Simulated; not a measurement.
# CeAs, a composed functional: a self-consistent calculation at fixed positions

Program: an electronic-structure code (development build), plane waves with its own PAW datasets. The cell is a slab in vacuum. It was generated, and needn't be a real material.

## Input

Lengths are in Å, energies in eV and positions fractional. Keys for the starting density, mixing and convergence are left out.

```yaml
crystal:
  lattice:
    - [4.114336, 0.0, 0.0]
    - [2.105953, 3.579814, 0.0]
    - [0.0, 0.0, 18.6277169]
  atoms:
    - { symbol: Ce, position: [0.065204, 0.089726, 0.45630928] }
    - { symbol: As, position: [0.684664, 0.768373, 0.54369073] }
kpoints:
  mp_grid: { grid: [5, 5, 1], shift: [0.5, 0.5, 0.0] }
magnetization:
  spin_polarized: false
scf:
  occupations: { method: fermi_dirac, width: 0.0365 }
  lower_state_search: "off"
hamiltonian:
  pseudopotentials: { kind: paw }
  xc: { exchange: b88, correlation: pbe }
efield:
  axis: 3
  dipole_correction: true
basis:
  ecutwfc: 420
```

## Result

- Free energy: -11467.2676 eV per cell, -5733.6338 eV per atom (its zero depends on the PAW datasets)
- Energy extrapolated to zero smearing: -11467.2437 eV per cell
- Valence electrons: 27
- k-points at the start of the run: 13
- Spin: not polarised

Electrons near each atom are the smooth valence density's integral over a sphere (radii in Å: Ce 1.40, As 1.40). The spheres may overlap, only waves up to 11 Å⁻¹ are summed, and the values aren't ionic charges.

| Atom | Electrons |
|---|---|
| Ce 1 | 9.34 |
| As 2 | 13.99 |

Long-wave Fourier components of the smooth valence density, as its integral over the cell times exp(-iG·r), in electrons:

| h k l | d, Å | Re | Im |
|---|---|---|---|
| 0 0 1 | 18.628 | -25.5 | 0.93 |
| 0 0 2 | 9.314 | 21.3 | -2.02 |
| 0 0 3 | 6.209 | -15.6 | 3.19 |
| 0 0 4 | 4.657 | 9.46 | -4.24 |
| 0 0 5 | 3.725 | -3.74 | 4.98 |
| 1 1 0 | 3.588 | -7.46 | -8.12 |
| 0 1 0 | 3.580 | 6.23 | 8.02 |
| 1 0 0 | 3.546 | 0.82 | 7.93 |
| 1 1 1 | 3.523 | 6.75 | 4.01 |
| 1 1 -1 | 3.523 | 7.56 | 11.4 |
| 0 1 1 | 3.515 | -9.66 | -8.64 |
| 0 1 -1 | 3.515 | -2.15 | -6.74 |
| 1 0 1 | 3.484 | -4.01 | -10.1 |
| 1 0 -1 | 3.484 | 2.55 | -5.03 |

This state isn't known to be the ground state.
